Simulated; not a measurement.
# F6TiRb2K, a composed functional: a self-consistent calculation at fixed positions

Program: an electronic-structure code (development build), plane waves with its own PAW datasets. The cell is disordered. It was generated, and needn't be a real material.

## Input

Lengths are in Å, energies in eV and positions fractional. Keys for the starting density, mixing and convergence are left out.

```yaml
crystal:
  lattice:
    - [6.69847, -0.620886, -0.37036]
    - [0.09102, 4.45751, -0.767098]
    - [-0.213346, 0.505839, 5.991662]
  atoms:
    - { symbol: F, position: [0.778956, 0.954137, 0.713372] }
    - { symbol: F, position: [0.36959, 0.029316, 0.113725] }
    - { symbol: F, position: [0.200486, 0.460838, 0.20518] }
    - { symbol: F, position: [0.767636, 0.075521, 0.460461] }
    - { symbol: F, position: [0.744394, 0.57257, 0.601606] }
    - { symbol: F, position: [0.983896, 0.471907, 0.353672] }
    - { symbol: Ti, position: [0.121495, 0.379909, 0.753162] }
    - { symbol: Rb, position: [0.979777, 0.94555, 0.122635] }
    - { symbol: Rb, position: [0.409215, 0.838867, 0.516152] }
    - { symbol: K, position: [0.587444, 0.40392, 0.943729] }
kpoints:
  mp_grid: { grid: [3, 4, 3], shift: [0.5, 0.0, 0.0] }
magnetization:
  spin_polarized: false
scf:
  occupations: { method: cold, width: 0.1197 }
  lower_state_search: "off"
hamiltonian:
  pseudopotentials: { kind: paw }
  xc: { exchange: { rpbe: 0.86, rpw86: 0.14 }, correlation: lyp }
basis:
  ecutwfc: 420
```

## Result

- Free energy: -15473.5480 eV per cell, -1547.3548 eV per atom (its zero depends on the PAW datasets)
- Energy extrapolated to zero smearing: -15473.5416 eV per cell
- Valence electrons: 81
- k-points at the start of the run: 19
- Spin: not polarised

Electrons near each atom are the smooth valence density's integral over a sphere (radii in Å: F 0.96, Ti 1.40, Rb 1.40, K 1.40). The spheres may overlap, only waves up to 11 Å⁻¹ are summed, and the values aren't ionic charges.

| Atom | Electrons |
|---|---|
| F 1 | 6.64 |
| F 2 | 6.66 |
| F 3 | 6.65 |
| F 4 | 6.61 |
| F 5 | 6.63 |
| F 6 | 6.63 |
| Ti 7 | 10.31 |
| Rb 8 | 7.54 |
| Rb 9 | 7.52 |
| K 10 | 7.86 |

Long-wave Fourier components of the smooth valence density, as the integral over the cell of the density times exp(-iG·r), in electrons:

| h k l | d, Å | Re | Im |
|---|---|---|---|
| 1 0 0 | 6.688 | 7.92 | 3.16 |
| 0 0 1 | 5.962 | -5.25 | 0.95 |
| 1 0 -1 | 4.699 | 7.81 | -8.06 |
| 0 1 0 | 4.496 | -3.22 | -4.91 |
| 1 0 1 | 4.238 | -13.9 | -14.6 |
| 1 -1 0 | 3.859 | -4.00 | 10.9 |
| 0 1 -1 | 3.762 | -0.13 | -3.40 |
| 1 1 0 | 3.615 | -11.1 | 2.84 |
| 0 1 1 | 3.438 | 1.27 | -9.66 |
| 2 0 0 | 3.344 | -6.80 | -0.60 |
| 1 1 -1 | 3.288 | 3.95 | 5.54 |
| 1 -1 1 | 3.270 | 4.92 | -3.40 |
| 1 -1 -1 | 3.210 | 14.2 | -19.8 |
| 2 0 -1 | 3.055 | -0.06 | 2.09 |

This state isn't known to be the ground state.
